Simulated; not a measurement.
# Sb2Ag2Eu2, a composed functional: a self-consistent calculation at fixed positions

Program: an electronic-structure code (development build), plane waves with its own PAW datasets. The cell is a crystal's, with a point defect. It was generated, and needn't be a real material.

## Input

Lengths are in Å, energies in eV and positions fractional. Keys for the starting density, mixing and convergence are left out.

```yaml
crystal:
  lattice:
    - [2.448621, 4.226833, 0.023805]
    - [-2.371333, 4.18221, 0.054794]
    - [-0.053981, 0.079049, 8.145381]
  atoms:
    - { symbol: Sb, position: [0.326872, 0.330262, 0.250132] }
    - { symbol: Sb, position: [0.627962, 0.677276, 0.745146] }
    - { symbol: Ag, position: [0.997222, 0.000863, 0.993931] }
    - { symbol: Eu, position: [0.006668, 0.983808, 0.503024], spin: 7.0 }
    - { symbol: Eu, position: [0.332338, 0.336912, 0.761493], spin: 7.0 }
    - { symbol: Ag, position: [0.658462, 0.673406, 0.256159] }
kpoints:
  mp_grid: { grid: [3, 3, 1], shift: [0, 0, 0] }
magnetization:
  spin_polarized: true
scf:
  occupations: { method: fermi_dirac }
hamiltonian:
  pseudopotentials: { kind: paw }
  xc:
    exchange: hjs_pbesol
    correlation: pbesol
    exx: { coeff: 0.201, omega: 0.163 }
basis:
  ecutwfc: 420
```

## Result

The hybrid ran on the mesh above. Its free energy and density were then corrected to a 4×4×3 mesh, by adding the change that a PBEsol run showed between the two meshes.

- Free energy: -45313.0784 eV per cell, -7552.1797 eV per atom (its zero depends on the PAW datasets)
- Valence electrons: 102
- k-points at the start of the run: 5
- Spin: collinear
- Total spin moment of the cell: about 14.3 μB

Electrons near each atom are the smooth valence density's integral over a sphere (radii in Å: Sb 1.40, Ag 1.40, Eu 1.40). The spheres may overlap, only waves up to 11 Å⁻¹ are summed, and the values aren't ionic charges. The spin moments are the program's own, from other spheres that don't overlap.

| Atom | Electrons | Spin moment, μB |
|---|---|---|
| Sb 1 | 13.11 | -0.04 |
| Sb 2 | 13.41 | -0.05 |
| Ag 3 | 17.83 | 0.05 |
| Eu 4 | 14.84 | 6.95 |
| Eu 5 | 15.09 | 6.77 |
| Ag 6 | 18.06 | 0.00 |

Long-wave Fourier components of the smooth valence density, as the integral over the cell of the density times exp(-iG·r), in electrons:

| h k l | d, Å | Re | Im |
|---|---|---|---|
| 0 0 1 | 8.144 | 2.44 | -1.47 |
| 1 0 0 | 4.215 | 0.09 | 0.05 |
| 1 1 0 | 4.203 | 4.06 | -2.87 |
| 0 1 0 | 4.148 | 3.64 | 4.50 |
| 0 0 2 | 4.072 | -22.0 | 2.99 |
| 1 1 1 | 3.765 | -1.04 | 5.56 |
| 1 0 -1 | 3.746 | -2.14 | -1.20 |
| 1 0 1 | 3.740 | 8.35 | -0.13 |
| 0 1 1 | 3.728 | 6.98 | -0.77 |
| 1 1 -1 | 3.706 | 6.99 | -3.55 |
| 0 1 -1 | 3.665 | -0.98 | -4.66 |
| 1 1 2 | 2.953 | 39.7 | 3.76 |
| 0 1 2 | 2.937 | 41.5 | -2.54 |
| 1 0 -2 | 2.931 | 42.7 | -0.68 |

This state isn't known to be the ground state. The atoms' spin moments are those before the correction to the finer mesh.
